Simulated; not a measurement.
# Al2Ag2, r2SCAN: a self-consistent calculation at fixed positions

Program: an electronic-structure code (development build), plane waves with its own PAW datasets. The cell is strained, with displaced atoms. It was generated, and needn't be a real material.

## Input

Lengths are in Å, energies in eV and positions fractional. Keys for the starting density, mixing and convergence are left out.

```yaml
crystal:
  lattice:
    - [2.976583, 0.056372, -0.029064]
    - [-1.439472, 2.492383, -0.016691]
    - [-1.559551, 0.703422, 9.173345]
  atoms:
    - { symbol: Al, position: [0.398425, 0.611158, 0.134954] }
    - { symbol: Al, position: [0.584925, 0.343333, 0.850874] }
    - { symbol: Ag, position: [0.862881, 0.17505, 0.632109] }
    - { symbol: Ag, position: [0.102264, 0.899719, 0.357973] }
kpoints:
  mp_grid: { grid: [7, 7, 2], shift: [0.5, 0.5, 0.5] }
magnetization:
  spin_polarized: false
scf:
  occupations: { method: fermi_dirac, width: 0.0329 }
  lower_state_search: "off"
hamiltonian:
  pseudopotentials: { kind: paw }
  xc: r2scan
basis:
  ecutwfc: 500
```

## Result

- Free energy: -16288.4657 eV per cell, -4072.1164 eV per atom (its zero depends on the PAW datasets)
- Energy extrapolated to zero smearing: -16288.4634 eV per cell
- Valence electrons: 44
- k-points at the start of the run: 49
- Spin: not polarised

Electrons near each atom are the smooth valence density's integral over a sphere (radii in Å: Al 1.40, Ag 1.40). The spheres may overlap, only waves up to 11 Å⁻¹ are summed, and the values aren't ionic charges.

| Atom | Electrons |
|---|---|
| Al 1 | 2.04 |
| Al 2 | 2.08 |
| Ag 3 | 18.21 |
| Ag 4 | 18.19 |

Long-wave Fourier components of the smooth valence density, as its integral over the cell times exp(-iG·r), in electrons:

| h k l | d, Å | Re | Im |
|---|---|---|---|
| 0 0 1 | 9.166 | -20.4 | -0.59 |
| 0 0 2 | 4.583 | -5.39 | -0.35 |
| 0 0 3 | 3.055 | 20.8 | 1.90 |
| 1 0 0 | 2.586 | 16.0 | 1.78 |
| 1 0 -1 | 2.573 | 0.96 | 0.08 |
| 0 1 0 | 2.514 | 13.6 | -3.31 |
| 1 -1 -1 | 2.510 | 16.2 | 5.31 |
| 1 -1 0 | 2.477 | -0.85 | -0.33 |
| 0 1 1 | 2.467 | 3.32 | -0.68 |
| 1 0 1 | 2.413 | -20.6 | -2.91 |
| 0 1 -1 | 2.383 | -19.9 | 5.41 |
| 1 0 -2 | 2.381 | -16.1 | -0.78 |
| 1 -1 -2 | 2.369 | -19.2 | -5.58 |
| 0 0 4 | 2.292 | -18.5 | -2.31 |

This state isn't known to be the ground state.
